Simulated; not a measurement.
# Ti4Fe8, r2SCAN: a self-consistent calculation at fixed positions

Program: an electronic-structure code (development build), plane waves with its own PAW datasets. The cell is strained, with displaced atoms. It was generated, and needn't be a real material.

## Input

Lengths are in Å, energies in eV and positions fractional. Keys for the starting density, mixing and convergence are left out.

```yaml
crystal:
  lattice:
    - [2.184978, 3.884089, 0.120587]
    - [-2.487336, 4.058655, 0.037786]
    - [0.134955, 0.149031, 8.068572]
  atoms:
    - { symbol: Ti, position: [0.337041, 0.333388, 0.079653] }
    - { symbol: Ti, position: [0.652543, 0.647643, 0.572157] }
    - { symbol: Ti, position: [0.316722, 0.353177, 0.437097] }
    - { symbol: Ti, position: [0.670061, 0.679595, 0.93759] }
    - { symbol: Fe, position: [0.85223, 0.842121, 0.261982] }
    - { symbol: Fe, position: [0.174306, 0.643433, 0.750113] }
    - { symbol: Fe, position: [0.332133, 0.831011, 0.262207] }
    - { symbol: Fe, position: [0.184582, 0.1644, 0.757868] }
    - { symbol: Fe, position: [0.813532, 0.355376, 0.238383] }
    - { symbol: Fe, position: [0.677897, 0.165247, 0.737292] }
    - { symbol: Fe, position: [0.981598, 0.019729, 0.99785] }
    - { symbol: Fe, position: [0.988528, 0.010289, 0.5096] }
kpoints:
  mp_grid: { grid: [5, 4, 3], shift: [0.5, 0.0, 0.0] }
magnetization:
  spin_polarized: false
scf:
  occupations: { method: cold, width: 0.0208 }
  lower_state_search: "off"
hamiltonian:
  pseudopotentials: { kind: paw }
  xc: r2scan
basis:
  ecutwfc: 500
```

## Result

- Free energy: -45902.0558 eV per cell, -3825.1713 eV per atom (its zero depends on the PAW datasets)
- Energy extrapolated to zero smearing: -45902.0560 eV per cell
- Valence electrons: 176
- k-points at the start of the run: 31
- Spin: not polarised

Electrons near each atom are the smooth valence density's integral over a sphere (radii in Å: Ti 1.40, Fe 1.40). The spheres may overlap, only waves up to 11 Å⁻¹ are summed, and the values aren't ionic charges.

| Atom | Electrons |
|---|---|
| Ti 1 | 11.00 |
| Ti 2 | 11.04 |
| Ti 3 | 11.00 |
| Ti 4 | 10.96 |
| Fe 5 | 16.42 |
| Fe 6 | 16.32 |
| Fe 7 | 16.45 |
| Fe 8 | 16.41 |
| Fe 9 | 16.32 |
| Fe 10 | 16.55 |
| Fe 11 | 16.18 |
| Fe 12 | 16.34 |

Long-wave Fourier components of the smooth valence density, as its integral over the cell times exp(-iG·r), in electrons:

| h k l | d, Å | Re | Im |
|---|---|---|---|
| 0 0 1 | 8.060 | -1.85 | 0.69 |
| 0 1 0 | 4.158 | 18.2 | -2.35 |
| 0 0 2 | 4.030 | -29.3 | -1.84 |
| 1 1 0 | 3.961 | 23.6 | 1.80 |
| 1 0 0 | 3.889 | 20.5 | 1.11 |
| 0 1 -1 | 3.712 | -11.2 | -3.10 |
| 0 1 1 | 3.678 | 12.0 | -0.97 |
| 1 1 1 | 3.613 | -11.9 | -3.97 |
| 1 0 1 | 3.574 | 10.9 | 1.17 |
| 1 1 -1 | 3.499 | 6.65 | 0.30 |
| 1 0 -1 | 3.435 | -9.05 | 1.60 |
| 0 1 -2 | 2.910 | 9.79 | -3.80 |
| 1 1 2 | 2.884 | 2.71 | -6.09 |
| 0 1 2 | 2.877 | -2.33 | 1.27 |

This state isn't known to be the ground state.
